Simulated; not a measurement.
# Ga2I6, revPBE: a self-consistent calculation at fixed positions

Program: an electronic-structure code (development build), plane waves with its own PAW datasets. The cell is a known structure type with other elements put in, then strained and with its atoms displaced. It was generated, and needn't be a real material.

## Input

Lengths are in Å, energies in eV and positions fractional. Keys for the starting density, mixing and convergence are left out.

```yaml
crystal:
  lattice:
    - [3.609496, 6.214514, -0.00558]
    - [-3.609422, 6.214472, -0.020874]
    - [0.015874, -0.015852, 7.470203]
  atoms:
    - { symbol: Ga, position: [0.669324, 0.658421, 0.263619] }
    - { symbol: Ga, position: [0.337488, 0.323679, 0.746959] }
    - { symbol: I, position: [0.337254, 0.96569, 0.263834] }
    - { symbol: I, position: [0.040021, 0.322945, 0.727118] }
    - { symbol: I, position: [0.654218, 0.375375, 0.262543] }
    - { symbol: I, position: [0.642391, 0.043702, 0.753922] }
    - { symbol: I, position: [0.983696, 0.65284, 0.266062] }
    - { symbol: I, position: [0.333868, 0.637113, 0.756001] }
kpoints:
  mp_grid: { grid: [3, 3, 3], shift: [0.5, 0.0, 0.5] }
magnetization:
  spin_polarized: false
scf:
  occupations: { method: fermi_dirac, width: 0.0202 }
  lower_state_search: "off"
hamiltonian:
  pseudopotentials: { kind: paw }
  xc: revpbe
total_charge: -2
basis:
  ecutwfc: 420
```

## Result

- Free energy: -52674.0543 eV per cell, -6584.2568 eV per atom (its zero depends on the PAW datasets)
- Energy extrapolated to zero smearing: -52674.0481 eV per cell
- Valence electrons: 130
- k-points at the start of the run: 14
- Spin: not polarised

Electrons near each atom are the smooth valence density's integral over a sphere (radii in Å: Ga 1.40, I 1.40). The spheres may overlap, only waves up to 11 Å⁻¹ are summed, and the values aren't ionic charges.

| Atom | Electrons |
|---|---|
| Ga 1 | 13.19 |
| Ga 2 | 13.37 |
| I 3 | 15.29 |
| I 4 | 15.42 |
| I 5 | 15.48 |
| I 6 | 15.45 |
| I 7 | 15.32 |
| I 8 | 15.33 |

Long-wave Fourier components of the smooth valence density, as its integral over the cell times exp(-iG·r), in electrons:

| h k l | d, Å | Re | Im |
|---|---|---|---|
| 0 0 1 | 7.470 | -6.62 | 0.04 |
| 1 0 0 | 6.242 | -15.6 | -3.64 |
| 0 1 0 | 6.242 | -18.1 | -1.82 |
| 1 1 0 | 6.215 | -12.6 | -0.87 |
| 0 1 -1 | 4.804 | -27.0 | -2.61 |
| 1 0 1 | 4.794 | 22.5 | -1.81 |
| 1 1 -1 | 4.787 | 31.2 | 4.23 |
| 1 0 -1 | 4.787 | -26.3 | 1.11 |
| 0 1 1 | 4.776 | 30.7 | 4.25 |
| 1 1 1 | 4.768 | -26.4 | 1.37 |
| 0 0 2 | 3.735 | -90.0 | 5.73 |
| 1 -1 0 | 3.609 | -11.7 | -2.44 |
| 2 1 0 | 3.593 | -19.7 | 0.00 |
| 1 2 0 | 3.593 | -9.09 | 2.01 |

This state isn't known to be the ground state.
